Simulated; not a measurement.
# Ir2Co2Nd, PBE: a self-consistent calculation at fixed positions

Program: an electronic-structure code (development build), plane waves with its own PAW datasets. The cell is a known structure type with other elements put in, then strained and with its atoms displaced. It was generated, and needn't be a real material.

## Input

Lengths are in Å, energies in eV and positions fractional. Keys for the starting density, mixing and convergence are left out.

```yaml
crystal:
  lattice:
    - [-0.127076, 4.113481, -0.011538]
    - [4.101186, -0.127076, 0.030175]
    - [1.94628, 2.008793, -5.472619]
  atoms:
    - { symbol: Ir, position: [0.361731, 0.308122, 0.301715] }
    - { symbol: Ir, position: [0.638232, 0.581066, 0.728938] }
    - { symbol: Co, position: [0.748564, 0.172757, 0.489136] }
    - { symbol: Co, position: [0.253525, 0.690603, 0.516649] }
    - { symbol: Nd, position: [0.042337, 0.027439, 0.988211] }
kpoints:
  mp_grid: { grid: [5, 5, 4], shift: [0.0, 0.0, 0.0] }
magnetization:
  spin_polarized: false
scf:
  occupations: { method: fermi_dirac }
  lower_state_search: "off"
hamiltonian:
  pseudopotentials: { kind: paw }
  xc: pbe
basis:
  ecutwfc: 420
```

## Result

- Free energy: -41451.6324 eV per cell, -8290.3265 eV per atom (its zero depends on the PAW datasets)
- Energy extrapolated to zero smearing: -41451.2511 eV per cell
- Valence electrons: 82
- k-points at the start of the run: 51
- Spin: not polarised

Electrons near each atom are the smooth valence density's integral over a sphere (radii in Å: Ir 1.40, Co 1.39, Nd 1.40). The spheres may overlap, only waves up to 11 Å⁻¹ are summed, and the values aren't ionic charges.

| Atom | Electrons |
|---|---|
| Ir 1 | 16.06 |
| Ir 2 | 16.01 |
| Co 3 | 17.16 |
| Co 4 | 17.14 |
| Nd 5 | 11.46 |

Long-wave Fourier components of the smooth valence density, as its integral over the cell times exp(-iG·r), in electrons:

| h k l | d, Å | Re | Im |
|---|---|---|---|
| 0 0 1 | 5.481 | -26.4 | 2.00 |
| 0 1 0 | 3.854 | -5.16 | -6.27 |
| 1 0 1 | 3.853 | -3.25 | -0.33 |
| 1 0 0 | 3.840 | -7.94 | -2.24 |
| 0 1 1 | 3.818 | -9.00 | -6.01 |
| 1 -1 0 | 2.994 | 2.33 | 3.26 |
| 1 1 1 | 2.814 | 1.33 | -6.99 |
| 0 1 -1 | 2.746 | 20.7 | 5.79 |
| 0 0 2 | 2.741 | 13.4 | 3.12 |
| 1 0 2 | 2.737 | 17.4 | -3.64 |
| 1 0 -1 | 2.724 | 19.5 | -0.38 |
| 0 1 2 | 2.707 | 26.8 | 4.46 |
| 1 -1 1 | 2.643 | 23.1 | -8.74 |
| 1 -1 -1 | 2.612 | 22.4 | -9.25 |

This state isn't known to be the ground state.
